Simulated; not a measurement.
# Gd4Ga4Pd2, a composed functional: a self-consistent calculation at fixed positions

Program: an electronic-structure code (development build), plane waves with its own PAW datasets. The cell is disordered. It was generated, and needn't be a real material.

## Input

Lengths are in Å, energies in eV and positions fractional. Keys for the starting density, mixing and convergence are left out.

```yaml
crystal:
  lattice:
    - [5.808305, 1.137904, -0.470409]
    - [-0.11434, 6.538956, -0.133067]
    - [-0.174651, -0.978954, 6.887118]
  atoms:
    - { symbol: Gd, position: [0.913723, 0.828034, 0.157983] }
    - { symbol: Gd, position: [0.931097, 0.71168, 0.658716] }
    - { symbol: Gd, position: [0.219335, 0.126119, 0.952014] }
    - { symbol: Gd, position: [0.606457, 0.347371, 0.30087] }
    - { symbol: Ga, position: [0.092292, 0.419427, 0.309353] }
    - { symbol: Ga, position: [0.769261, 0.345662, 0.789596] }
    - { symbol: Ga, position: [0.001547, 0.111774, 0.532972] }
    - { symbol: Ga, position: [0.327722, 0.325804, 0.624278] }
    - { symbol: Pd, position: [0.46398, 0.828589, 0.408635] }
    - { symbol: Pd, position: [0.449168, 0.67736, 0.818736] }
kpoints:
  mp_grid: { grid: [3, 3, 3], shift: [0.5, 0.5, 0.5] }
magnetization:
  spin_polarized: false
scf:
  occupations: { method: fermi_dirac, width: 0.011 }
  lower_state_search: standard
hamiltonian:
  pseudopotentials: { kind: paw }
  xc: { exchange: r2scan, correlation: pbesol }
basis:
  ecutwfc: 500
```

## Result

- Free energy: -66569.6527 eV per cell, -6656.9653 eV per atom (its zero depends on the PAW datasets)
- Energy extrapolated to zero smearing: -66569.6504 eV per cell
- Valence electrons: 160
- k-points at the start of the run: 14
- Spin: not polarised

Electrons near each atom are the smooth valence density's integral over a sphere (radii in Å: Gd 1.40, Ga 1.40, Pd 1.40). The spheres may overlap, only waves up to 11 Å⁻¹ are summed, and the values aren't ionic charges.

| Atom | Electrons |
|---|---|
| Gd 1 | 15.79 |
| Gd 2 | 15.86 |
| Gd 3 | 15.85 |
| Gd 4 | 15.84 |
| Ga 5 | 12.14 |
| Ga 6 | 12.00 |
| Ga 7 | 12.15 |
| Ga 8 | 12.11 |
| Pd 9 | 17.08 |
| Pd 10 | 17.21 |

Long-wave Fourier components of the smooth valence density, as its integral over the cell times exp(-iG·r), in electrons:

| h k l | d, Å | Re | Im |
|---|---|---|---|
| 0 0 1 | 6.831 | -18.5 | 7.06 |
| 0 1 0 | 6.375 | -7.36 | 0.34 |
| 1 0 0 | 5.812 | 4.33 | -5.16 |
| 0 1 -1 | 5.027 | 7.96 | 8.13 |
| 1 1 0 | 4.681 | 1.93 | -12.7 |
| 1 0 -1 | 4.675 | -4.65 | -0.44 |
| 0 1 1 | 4.364 | 3.81 | -4.57 |
| 1 1 -1 | 4.251 | -11.2 | -9.88 |
| 1 0 1 | 4.214 | 7.64 | -4.00 |
| 1 -1 0 | 3.991 | 20.4 | -3.46 |
| 1 1 1 | 3.562 | 15.2 | 1.92 |
| 1 -1 1 | 3.471 | 7.34 | -5.06 |
| 1 -1 -1 | 3.422 | 6.33 | -19.9 |
| 0 0 2 | 3.415 | -19.1 | 11.6 |

This state isn't known to be the ground state.
